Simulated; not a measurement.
# Cs2Au2S2, a composed functional: a self-consistent calculation at fixed positions

Program: an electronic-structure code (development build), plane waves with its own PAW datasets. The cell is a known structure type with other elements put in, at an estimated volume. It was generated, and needn't be a real material.

## Input

Lengths are in Å, energies in eV and positions fractional. Keys for the starting density, mixing and convergence are left out.

```yaml
crystal:
  lattice:
    - [3.404014, 4.162855, 0.0]
    - [3.404014, -4.162855, 0.0]
    - [0.0, 0.0, -6.763934]
  atoms:
    - { symbol: Cs, position: [0.3753, 0.6247, 0.75] }
    - { symbol: Cs, position: [0.6247, 0.3753, 0.25] }
    - { symbol: Au, position: [0.0, 0.0, 0.0] }
    - { symbol: Au, position: [0.0, 0.0, 0.5] }
    - { symbol: S, position: [0.8, 0.2, 0.75] }
    - { symbol: S, position: [0.2, 0.8, 0.25] }
kpoints:
  mp_grid: { grid: [4, 4, 3], shift: [0.0, 0.0, 0.5] }
magnetization:
  spin_polarized: false
scf:
  occupations: { method: fermi_dirac }
  lower_state_search: "off"
hamiltonian:
  pseudopotentials: { kind: paw }
  xc: { exchange: { pbe: 0.29, slater: 0.71 }, correlation: pbe }
basis:
  ecutwfc: 420
```

## Result

- Free energy: -38517.1226 eV per cell, -6419.5204 eV per atom (its zero depends on the PAW datasets)
- Energy extrapolated to zero smearing: -38517.1225 eV per cell
- Valence electrons: 68
- k-points at the start of the run: 14
- Spin: not polarised

Electrons near each atom are the smooth valence density's integral over a sphere (radii in Å: Cs 1.40, Au 1.40, S 1.32). The spheres may overlap, only waves up to 11 Å⁻¹ are summed, and the values aren't ionic charges.

| Atom | Electrons |
|---|---|
| Cs 1 | 6.67 |
| Cs 2 | 6.67 |
| Au 3 | 17.85 |
| Au 4 | 17.85 |
| S 5 | 5.32 |
| S 6 | 5.32 |

Long-wave Fourier components of the smooth valence density, as its integral over the cell times exp(-iG·r), in electrons:

| h k l | d, Å | Re | Im |
|---|---|---|---|
| 0 1 0 | 5.270 | 26.5 | 0.00 |
| 1 0 0 | 5.270 | 26.5 | 0.00 |
| 1 -1 0 | 4.163 | 22.7 | 0.00 |
| 0 1 1 | 4.157 | 0.61 | 0.00 |
| 0 1 -1 | 4.157 | -0.61 | 0.00 |
| 1 0 1 | 4.157 | -0.61 | 0.00 |
| 1 0 -1 | 4.157 | 0.61 | 0.00 |
| 1 -1 1 | 3.545 | -11.8 | 0.00 |
| 1 -1 -1 | 3.545 | 11.8 | 0.00 |
| 1 1 0 | 3.404 | 39.2 | 0.00 |
| 0 0 2 | 3.382 | 11.9 | 0.00 |
| 0 1 2 | 2.846 | 24.7 | 0.00 |
| 0 1 -2 | 2.846 | 24.7 | 0.00 |
| 1 0 2 | 2.846 | 24.7 | 0.00 |

This state isn't known to be the ground state.
